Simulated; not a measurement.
# Cs2, HSE06 with spin-orbit coupling: a self-consistent calculation at fixed positions

Program: an electronic-structure code (development build), plane waves with its own PAW datasets. The cell is a known structure type with other elements put in, at an estimated volume. It was generated, and needn't be a real material.

## Input

Lengths are in Å, energies in eV and positions fractional. Keys for the starting density, mixing and convergence are left out.

```yaml
crystal:
  lattice:
    - [1.970146, 3.412386, 0.0]
    - [-1.970146, 3.412386, 0.0]
    - [0.0, 0.0, 7.31441]
  atoms:
    - { symbol: Cs, position: [0.33333, 0.33334, 0.25] }
    - { symbol: Cs, position: [0.66666, 0.66667, 0.75] }
kpoints:
  mp_grid: { grid: [3, 3, 2], shift: [0, 0, 0] }
magnetization:
  noncollinear: true
  spin_orbit: true
scf:
  occupations: { method: fermi_dirac }
hamiltonian:
  pseudopotentials: { kind: paw_fr }
  xc: hse06
basis:
  ecutwfc: 420
```

## Result

The hybrid ran on the mesh above. Its free energy and density were then corrected to a 5×5×3 mesh, by adding the change that a PBE run showed between the two meshes.

- Free energy: -11346.4006 eV per cell, -5673.2003 eV per atom (its zero depends on the PAW datasets)
- Valence electrons: 18
- k-points at the start of the run: 6
- Spin: spinor wavefunctions, with every site's spin moment under 0.01 μB

Electrons near each atom are the smooth valence density's integral over a sphere (radii in Å: Cs 1.40). The spheres may overlap, only waves up to 11 Å⁻¹ are summed, and the values aren't ionic charges.

| Atom | Electrons |
|---|---|
| Cs 1 | 6.71 |
| Cs 2 | 6.71 |

Long-wave Fourier components of the smooth valence density, as its integral over the cell times exp(-iG·r), in electrons:

| h k l | d, Å | Re | Im |
|---|---|---|---|
| 0 0 2 | 3.657 | -8.08 | 0.00 |
| 0 1 0 | 3.412 | -3.64 | 0.00 |
| 1 0 0 | 3.412 | -3.64 | 0.00 |
| 1 1 0 | 3.412 | -3.64 | 0.00 |
| 0 1 1 | 3.092 | -5.44 | 0.00 |
| 0 1 -1 | 3.092 | 5.44 | 0.00 |
| 1 0 1 | 3.092 | -5.44 | 0.00 |
| 1 0 -1 | 3.092 | 5.44 | 0.00 |
| 1 1 1 | 3.092 | 5.44 | 0.00 |
| 1 1 -1 | 3.092 | -5.44 | 0.00 |
| 0 1 2 | 2.495 | 1.88 | 0.00 |
| 0 1 -2 | 2.495 | 1.88 | 0.00 |
| 1 0 2 | 2.495 | 1.88 | 0.00 |
| 1 0 -2 | 2.495 | 1.88 | 0.00 |

This state isn't known to be the ground state.
